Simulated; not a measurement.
# F4Cs2Ag, BLYP: a self-consistent calculation at fixed positions

Program: an electronic-structure code (development build), plane waves with its own PAW datasets. The cell matches entry 1509284 of the Crystallography Open Database, at 1.004 times its volume per atom.

## Input

Lengths are in Å, energies in eV and positions fractional. Keys for the starting density, mixing and convergence are left out.

```yaml
crystal:
  lattice:
    - [0.0, 4.586495, 0.0]
    - [4.586495, 0.0, 0.0]
    - [2.293247, 2.293247, -7.104511]
  atoms:
    - { symbol: F, position: [0.15, 0.15, 0.7] }
    - { symbol: F, position: [0.85, 0.85, 0.3] }
    - { symbol: Cs, position: [0.36, 0.36, 0.28] }
    - { symbol: Cs, position: [0.64, 0.64, 0.72] }
    - { symbol: F, position: [0.5, 0.0, 0.0] }
    - { symbol: F, position: [0.0, 0.5, 0.0] }
    - { symbol: Ag, position: [0.0, 0.0, 0.0] }
kpoints:
  mp_grid: { grid: [4, 4, 3], shift: [0.5, 0.5, 0.5] }
magnetization:
  spin_polarized: false
scf:
  occupations: { method: fermi_dirac }
  lower_state_search: "off"
hamiltonian:
  pseudopotentials: { kind: paw }
  xc: blyp
basis:
  ecutwfc: 420
```

## Result

- Free energy: -22231.6893 eV per cell, -3175.9556 eV per atom (its zero depends on the PAW datasets)
- Energy extrapolated to zero smearing: -22231.6218 eV per cell
- Valence electrons: 65
- k-points at the start of the run: 16
- Spin: not polarised

Electrons near each atom are the smooth valence density's integral over a sphere (radii in Å: F 0.96, Cs 1.40, Ag 1.40). The spheres may overlap, only waves up to 11 Å⁻¹ are summed, and the values aren't ionic charges.

| Atom | Electrons |
|---|---|
| F 1 | 6.65 |
| F 2 | 6.65 |
| Cs 3 | 6.70 |
| Cs 4 | 6.70 |
| F 5 | 6.66 |
| F 6 | 6.66 |
| Ag 7 | 17.89 |

Long-wave Fourier components of the smooth valence density, as its integral over the cell times exp(-iG·r), in electrons:

| h k l | d, Å | Re | Im |
|---|---|---|---|
| 0 0 1 | 7.104 | 24.1 | 0.00 |
| 0 1 0 | 4.365 | 16.2 | 0.00 |
| 0 1 1 | 4.365 | 16.2 | 0.00 |
| 1 0 0 | 4.365 | 16.2 | 0.00 |
| 1 0 1 | 4.365 | 16.2 | 0.00 |
| 0 0 2 | 3.552 | 8.62 | 0.00 |
| 0 1 2 | 3.295 | 8.56 | 0.00 |
| 0 1 -1 | 3.295 | 8.56 | 0.00 |
| 1 0 2 | 3.295 | 8.56 | 0.00 |
| 1 0 -1 | 3.295 | 8.56 | 0.00 |
| 1 -1 0 | 3.243 | 20.2 | 0.00 |
| 1 1 1 | 3.243 | 20.2 | 0.00 |
| 1 1 0 | 2.950 | -3.09 | 0.00 |
| 1 1 2 | 2.950 | -3.09 | 0.00 |

This state isn't known to be the ground state.
